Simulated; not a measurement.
# Ge2Al2Nd, PBE: a self-consistent calculation at fixed positions

Program: an electronic-structure code (development build), plane waves with its own PAW datasets. The cell is disordered. It was generated, and needn't be a real material.

## Input

Lengths are in Å, energies in eV and positions fractional. Keys for the starting density, mixing and convergence are left out.

```yaml
crystal:
  lattice:
    - [5.385135, -0.221118, 0.47745]
    - [-0.375591, 4.788951, 0.335849]
    - [-0.04564, -0.526616, 4.18875]
  atoms:
    - { symbol: Ge, position: [0.977375, 0.929668, 0.138609] }
    - { symbol: Ge, position: [0.761862, 0.411856, 0.018664] }
    - { symbol: Al, position: [0.294347, 0.452261, 0.141538] }
    - { symbol: Al, position: [0.103099, 0.213033, 0.644491] }
    - { symbol: Nd, position: [0.546597, 0.866734, 0.656552] }
kpoints:
  mp_grid: { grid: [4, 4, 4], shift: [0.0, 0.5, 0.5] }
magnetization:
  spin_polarized: false
scf:
  occupations: { method: fermi_dirac }
  lower_state_search: "off"
hamiltonian:
  pseudopotentials: { kind: paw }
  xc: pbe
basis:
  ecutwfc: 420
```

## Result

- Free energy: -16994.9635 eV per cell, -3398.9927 eV per atom (its zero depends on the PAW datasets)
- Energy extrapolated to zero smearing: -16994.6495 eV per cell
- Valence electrons: 48
- k-points at the start of the run: 32
- Spin: not polarised

Electrons near each atom are the smooth valence density's integral over a sphere (radii in Å: Ge 1.40, Al 1.40, Nd 1.40). The spheres may overlap, only waves up to 11 Å⁻¹ are summed, and the values aren't ionic charges.

| Atom | Electrons |
|---|---|
| Ge 1 | 12.97 |
| Ge 2 | 12.96 |
| Al 3 | 2.15 |
| Al 4 | 2.29 |
| Nd 5 | 11.56 |

Long-wave Fourier components of the smooth valence density, as its integral over the cell times exp(-iG·r), in electrons:

| h k l | d, Å | Re | Im |
|---|---|---|---|
| 1 0 0 | 5.361 | 3.75 | 14.1 |
| 0 1 0 | 4.780 | 6.10 | 4.21 |
| 0 0 1 | 4.204 | 13.5 | -2.36 |
| 1 -1 0 | 3.777 | 1.84 | -2.86 |
| 1 0 1 | 3.438 | 11.1 | -3.51 |
| 1 1 0 | 3.390 | 6.67 | -7.24 |
| 0 1 -1 | 3.230 | -4.41 | -3.73 |
| 1 0 -1 | 3.192 | 9.97 | 22.2 |
| 0 1 1 | 3.088 | -6.70 | -6.50 |
| 1 -1 1 | 2.943 | -6.04 | -21.1 |
| 1 -1 -1 | 2.692 | 8.65 | -3.82 |
| 2 0 0 | 2.680 | 4.22 | 0.68 |
| 1 1 1 | 2.660 | 17.2 | -13.2 |
| 1 1 -1 | 2.618 | 6.02 | 7.10 |

This state isn't known to be the ground state.
